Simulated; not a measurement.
# Sr2F12Cd2, r2SCAN: a self-consistent calculation at fixed positions

Program: an electronic-structure code (development build), plane waves with its own PAW datasets. The cell is a known structure type with other elements put in, at an estimated volume. It was generated, and needn't be a real material.

## Input

Lengths are in Å, energies in eV and positions fractional. Keys for the starting density, mixing and convergence are left out.

```yaml
crystal:
  lattice:
    - [5.163435, 0.0, 0.0]
    - [0.0, 5.163435, 0.0]
    - [0.0, 0.0, 8.879919]
  atoms:
    - { symbol: Sr, position: [0.0, 0.0, 0.0] }
    - { symbol: Sr, position: [0.0, 0.0, 0.5] }
    - { symbol: F, position: [0.196, 0.196, 0.25] }
    - { symbol: F, position: [0.804, 0.196, 0.75] }
    - { symbol: F, position: [0.804, 0.804, 0.25] }
    - { symbol: F, position: [0.196, 0.804, 0.75] }
    - { symbol: F, position: [0.804, 0.804, 0.75] }
    - { symbol: F, position: [0.196, 0.804, 0.25] }
    - { symbol: F, position: [0.196, 0.196, 0.75] }
    - { symbol: F, position: [0.804, 0.196, 0.25] }
    - { symbol: F, position: [0.0, 0.5, 0.5] }
    - { symbol: F, position: [0.5, 0.0, 0.0] }
    - { symbol: F, position: [0.5, 0.5, 0.0] }
    - { symbol: F, position: [0.5, 0.5, 0.5] }
    - { symbol: Cd, position: [0.5, 0.5, 0.25] }
    - { symbol: Cd, position: [0.5, 0.5, 0.75] }
kpoints:
  mp_grid: { grid: [4, 4, 2], shift: [0.5, 0.5, 0.5] }
magnetization:
  spin_polarized: false
scf:
  occupations: { method: fermi_dirac }
  lower_state_search: "off"
hamiltonian:
  pseudopotentials: { kind: paw }
  xc: r2scan
basis:
  ecutwfc: 500
```

## Result

- Free energy: -33362.8546 eV per cell, -2085.1784 eV per atom (its zero depends on the PAW datasets)
- Energy extrapolated to zero smearing: -33362.5727 eV per cell
- Valence electrons: 144
- k-points at the start of the run: 3
- Spin: not polarised

Electrons near each atom are the smooth valence density's integral over a sphere (radii in Å: Sr 1.40, F 0.96, Cd 1.40). The spheres may overlap, only waves up to 11 Å⁻¹ are summed, and the values aren't ionic charges.

| Atom | Electrons |
|---|---|
| Sr 1 | 7.94 |
| Sr 2 | 7.94 |
| F 3 | 6.61 |
| F 4 | 6.61 |
| F 5 | 6.61 |
| F 6 | 6.61 |
| F 7 | 6.61 |
| F 8 | 6.61 |
| F 9 | 6.61 |
| F 10 | 6.61 |
| F 11 | 6.59 |
| F 12 | 6.59 |
| F 13 | 6.66 |
| F 14 | 6.66 |
| Cd 15 | 18.58 |
| Cd 16 | 18.58 |

Long-wave Fourier components of the smooth valence density, as its integral over the cell times exp(-iG·r), in electrons:

| h k l | d, Å | Re | Im |
|---|---|---|---|
| 0 1 0 | 5.163 | -15.4 | 0.00 |
| 1 0 0 | 5.163 | -15.4 | 0.00 |
| 0 1 1 | 4.464 | 13.0 | 0.00 |
| 0 1 -1 | 4.464 | 13.0 | 0.00 |
| 1 0 1 | 4.464 | -13.0 | 0.00 |
| 1 0 -1 | 4.464 | -13.0 | 0.00 |
| 0 0 2 | 4.440 | -44.4 | 0.00 |
| 1 1 0 | 3.651 | 46.4 | 0.00 |
| 1 -1 0 | 3.651 | 46.4 | 0.00 |
| 0 1 2 | 3.366 | 12.3 | 0.00 |
| 0 1 -2 | 3.366 | 12.3 | 0.00 |
| 1 0 2 | 3.366 | 12.3 | 0.00 |
| 1 0 -2 | 3.366 | 12.3 | 0.00 |
| 1 1 2 | 2.820 | -21.6 | 0.00 |

This state isn't known to be the ground state.
